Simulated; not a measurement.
# Sn4Rh4Lu4, r2SCAN: a self-consistent calculation at fixed positions

Program: an electronic-structure code (development build), plane waves with its own PAW datasets. The cell is a known structure type with other elements put in, then strained and with its atoms displaced. It was generated, and needn't be a real material.

## Input

Lengths are in Å, energies in eV and positions fractional. Keys for the starting density, mixing and convergence are left out.

```yaml
crystal:
  lattice:
    - [6.844269, -0.058933, 0.010385]
    - [-0.036885, 4.283773, 0.022959]
    - [0.011552, 0.040805, 7.50572]
  atoms:
    - { symbol: Sn, position: [0.783653, 0.248473, 0.610529] }
    - { symbol: Sn, position: [0.706883, 0.73315, 0.110238] }
    - { symbol: Sn, position: [0.28405, 0.272065, 0.885706] }
    - { symbol: Sn, position: [0.216269, 0.743283, 0.389456] }
    - { symbol: Rh, position: [0.164903, 0.259719, 0.557842] }
    - { symbol: Rh, position: [0.337245, 0.74101, 0.052616] }
    - { symbol: Rh, position: [0.665093, 0.257315, 0.92576] }
    - { symbol: Rh, position: [0.84204, 0.74488, 0.427408] }
    - { symbol: Lu, position: [0.509704, 0.240451, 0.280319] }
    - { symbol: Lu, position: [0.000267, 0.72105, 0.800067] }
    - { symbol: Lu, position: [0.003337, 0.264362, 0.203533] }
    - { symbol: Lu, position: [0.48753, 0.75558, 0.691017] }
kpoints:
  mp_grid: { grid: [3, 4, 3], shift: [0.5, 0.5, 0.5] }
magnetization:
  spin_polarized: false
scf:
  occupations: { method: fermi_dirac, width: 0.0337 }
  lower_state_search: "off"
hamiltonian:
  pseudopotentials: { kind: paw }
  xc: r2scan
basis:
  ecutwfc: 500
```

## Result

- Free energy: -108798.8878 eV per cell, -9066.5740 eV per atom (its zero depends on the PAW datasets)
- Energy extrapolated to zero smearing: -108798.8799 eV per cell
- Valence electrons: 224
- k-points at the start of the run: 18
- Spin: not polarised

Electrons near each atom are the smooth valence density's integral over a sphere (radii in Å: Sn 1.40, Rh 1.40, Lu 1.40). The spheres may overlap, only waves up to 11 Å⁻¹ are summed, and the values aren't ionic charges.

| Atom | Electrons |
|---|---|
| Sn 1 | 12.76 |
| Sn 2 | 12.82 |
| Sn 3 | 12.84 |
| Sn 4 | 12.81 |
| Rh 5 | 16.62 |
| Rh 6 | 16.65 |
| Rh 7 | 16.62 |
| Rh 8 | 16.59 |
| Lu 9 | 23.04 |
| Lu 10 | 23.00 |
| Lu 11 | 23.01 |
| Lu 12 | 23.01 |

Long-wave Fourier components of the smooth valence density, as its integral over the cell times exp(-iG·r), in electrons:

| h k l | d, Å | Re | Im |
|---|---|---|---|
| 0 0 1 | 7.505 | 0.98 | -0.43 |
| 1 0 0 | 6.843 | -0.22 | -1.32 |
| 1 0 1 | 5.065 | -8.02 | 0.07 |
| 1 0 -1 | 5.049 | -13.4 | 0.90 |
| 0 1 0 | 4.283 | -9.15 | -0.19 |
| 0 0 2 | 3.753 | -22.6 | -1.05 |
| 0 1 1 | 3.737 | -32.2 | -3.88 |
| 0 1 -1 | 3.703 | 24.8 | 0.51 |
| 1 -1 0 | 3.659 | -9.24 | 1.75 |
| 1 1 0 | 3.603 | -3.66 | 0.83 |
| 2 0 0 | 3.422 | 18.9 | -0.50 |
| 1 -1 -1 | 3.299 | -7.54 | 0.78 |
| 1 0 2 | 3.295 | 4.33 | 4.08 |
| 1 0 -2 | 3.286 | -3.64 | -9.30 |

This state isn't known to be the ground state.
